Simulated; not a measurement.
# F6CrCs2, a composed functional: a self-consistent calculation at fixed positions

Program: an electronic-structure code (development build), plane waves with its own PAW datasets. The cell matches entry 1541456 of the Crystallography Open Database, at 1.032 times its volume per atom.

## Input

Lengths are in Å, energies in eV and positions fractional. Keys for the starting density, mixing and convergence are left out.

```yaml
crystal:
  lattice:
    - [0.0, 4.55895131, 4.55895131]
    - [4.55895131, 0.0, 4.55895131]
    - [4.55895131, 4.55895131, 0.0]
  atoms:
    - { symbol: F, position: [0.808, 0.192, 0.192] }
    - { symbol: F, position: [0.192, 0.808, 0.192] }
    - { symbol: F, position: [0.192, 0.808, 0.808] }
    - { symbol: F, position: [0.808, 0.192, 0.808] }
    - { symbol: F, position: [0.192, 0.192, 0.808] }
    - { symbol: F, position: [0.808, 0.808, 0.192] }
    - { symbol: Cr, position: [0.0, 0.0, 0.0] }
    - { symbol: Cs, position: [0.25, 0.25, 0.25] }
    - { symbol: Cs, position: [0.75, 0.75, 0.75] }
kpoints:
  mp_grid: { grid: [4, 4, 4], shift: [0.0, 0.0, 0.0] }
magnetization:
  spin_polarized: false
scf:
  occupations: { method: fermi_dirac }
  lower_state_search: "off"
hamiltonian:
  pseudopotentials: { kind: paw }
  xc:
    exchange: { pbe: { weight: 1.0, kappa: 0.882, mu: 0.1091 } }
    correlation: pbe
basis:
  ecutwfc: 420
```

## Result

- Free energy: -19253.5889 eV per cell, -2139.2877 eV per atom (its zero depends on the PAW datasets)
- Energy extrapolated to zero smearing: -19253.4001 eV per cell
- Valence electrons: 74
- k-points at the start of the run: 8
- Spin: not polarised

Electrons near each atom are the smooth valence density's integral over a sphere (radii in Å: F 0.96, Cr 1.40, Cs 1.40). The spheres may overlap, only waves up to 11 Å⁻¹ are summed, and the values aren't ionic charges.

| Atom | Electrons |
|---|---|
| F 1 | 6.74 |
| F 2 | 6.74 |
| F 3 | 6.74 |
| F 4 | 6.74 |
| F 5 | 6.74 |
| F 6 | 6.74 |
| Cr 7 | 16.75 |
| Cs 8 | 6.69 |
| Cs 9 | 6.69 |

Long-wave Fourier components of the smooth valence density, as its integral over the cell times exp(-iG·r), in electrons:

| h k l | d, Å | Re | Im |
|---|---|---|---|
| 0 0 1 | 5.264 | 25.7 | 0.00 |
| 0 1 0 | 5.264 | 25.7 | 0.00 |
| 1 0 0 | 5.264 | 25.7 | 0.00 |
| 1 1 1 | 5.264 | 25.7 | 0.00 |
| 0 1 1 | 4.559 | 16.5 | 0.00 |
| 1 0 1 | 4.559 | 16.5 | 0.00 |
| 1 1 0 | 4.559 | 16.5 | 0.00 |
| 0 1 -1 | 3.224 | 10.8 | 0.00 |
| 1 0 -1 | 3.224 | 10.8 | 0.00 |
| 1 1 2 | 3.224 | 10.8 | 0.00 |
| 1 2 1 | 3.224 | 10.8 | 0.00 |
| 1 -1 0 | 3.224 | 10.8 | 0.00 |
| 2 1 1 | 3.224 | 10.8 | 0.00 |
| 1 1 -1 | 2.749 | 6.79 | 0.00 |

This state isn't known to be the ground state.
